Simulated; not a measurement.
# Cs2Pb2F6, a composed functional: a self-consistent calculation at fixed positions

Program: an electronic-structure code (development build), plane waves with its own PAW datasets. The cell is strained, with displaced atoms. It was generated, and needn't be a real material.

## Input

Lengths are in Å, energies in eV and positions fractional. Keys for the starting density, mixing and convergence are left out.

```yaml
crystal:
  lattice:
    - [3.812137, 2.024516, 5.370126]
    - [-3.440951, 1.821406, 5.208282]
    - [0.009694, -4.012342, 5.350441]
  atoms:
    - { symbol: Cs, position: [0.252977, 0.232509, 0.218457] }
    - { symbol: Cs, position: [0.722011, 0.754907, 0.753652] }
    - { symbol: Pb, position: [0.981846, 0.99468, 0.985942] }
    - { symbol: Pb, position: [0.478457, 0.484194, 0.511272] }
    - { symbol: F, position: [0.798725, 0.67778, 0.280003] }
    - { symbol: F, position: [0.282181, 0.779952, 0.687044] }
    - { symbol: F, position: [0.684103, 0.274295, 0.775655] }
    - { symbol: F, position: [0.782664, 0.197061, 0.282122] }
    - { symbol: F, position: [0.177692, 0.273945, 0.791848] }
    - { symbol: F, position: [0.291912, 0.775796, 0.187866] }
kpoints:
  mp_grid: { grid: [3, 3, 3], shift: [0.5, 0.0, 0.5] }
magnetization:
  spin_polarized: false
scf:
  occupations: { method: fermi_dirac }
  lower_state_search: "off"
hamiltonian:
  pseudopotentials: { kind: paw }
  xc: { exchange: { b88: 0.3, rpw86: 0.7 }, correlation: pbe }
basis:
  ecutwfc: 420
```

## Result

- Free energy: -40279.1917 eV per cell, -4027.9192 eV per atom (its zero depends on the PAW datasets)
- Energy extrapolated to zero smearing: -40279.1917 eV per cell
- Valence electrons: 88
- k-points at the start of the run: 14
- Spin: not polarised

Electrons near each atom are the smooth valence density's integral over a sphere (radii in Å: Cs 1.40, Pb 1.40, F 0.96). The spheres may overlap, only waves up to 11 Å⁻¹ are summed, and the values aren't ionic charges.

| Atom | Electrons |
|---|---|
| Cs 1 | 6.68 |
| Cs 2 | 6.67 |
| Pb 3 | 11.80 |
| Pb 4 | 11.80 |
| F 5 | 6.66 |
| F 6 | 6.66 |
| F 7 | 6.67 |
| F 8 | 6.65 |
| F 9 | 6.69 |
| F 10 | 6.65 |

Long-wave Fourier components of the smooth valence density, as the integral over the cell of the density times exp(-iG·r), in electrons:

| h k l | d, Å | Re | Im |
|---|---|---|---|
| 1 0 0 | 5.953 | -0.68 | -0.29 |
| 0 0 1 | 5.596 | 1.54 | 1.71 |
| 0 1 0 | 5.541 | 0.47 | -1.02 |
| 1 1 1 | 5.304 | -2.03 | 0.54 |
| 1 0 1 | 4.924 | 21.3 | -4.76 |
| 0 1 1 | 4.891 | 21.8 | -3.43 |
| 1 1 0 | 4.702 | 21.3 | -2.91 |
| 1 -1 0 | 3.619 | 12.6 | 1.15 |
| 1 0 -1 | 3.557 | 13.3 | 1.68 |
| 2 1 1 | 3.416 | 13.0 | 2.80 |
| 0 1 -1 | 3.386 | 12.5 | -0.80 |
| 1 1 2 | 3.338 | 11.8 | 0.57 |
| 1 2 1 | 3.245 | 11.3 | 2.45 |
| 1 -1 -1 | 3.094 | 3.11 | -0.79 |

This state isn't known to be the ground state.
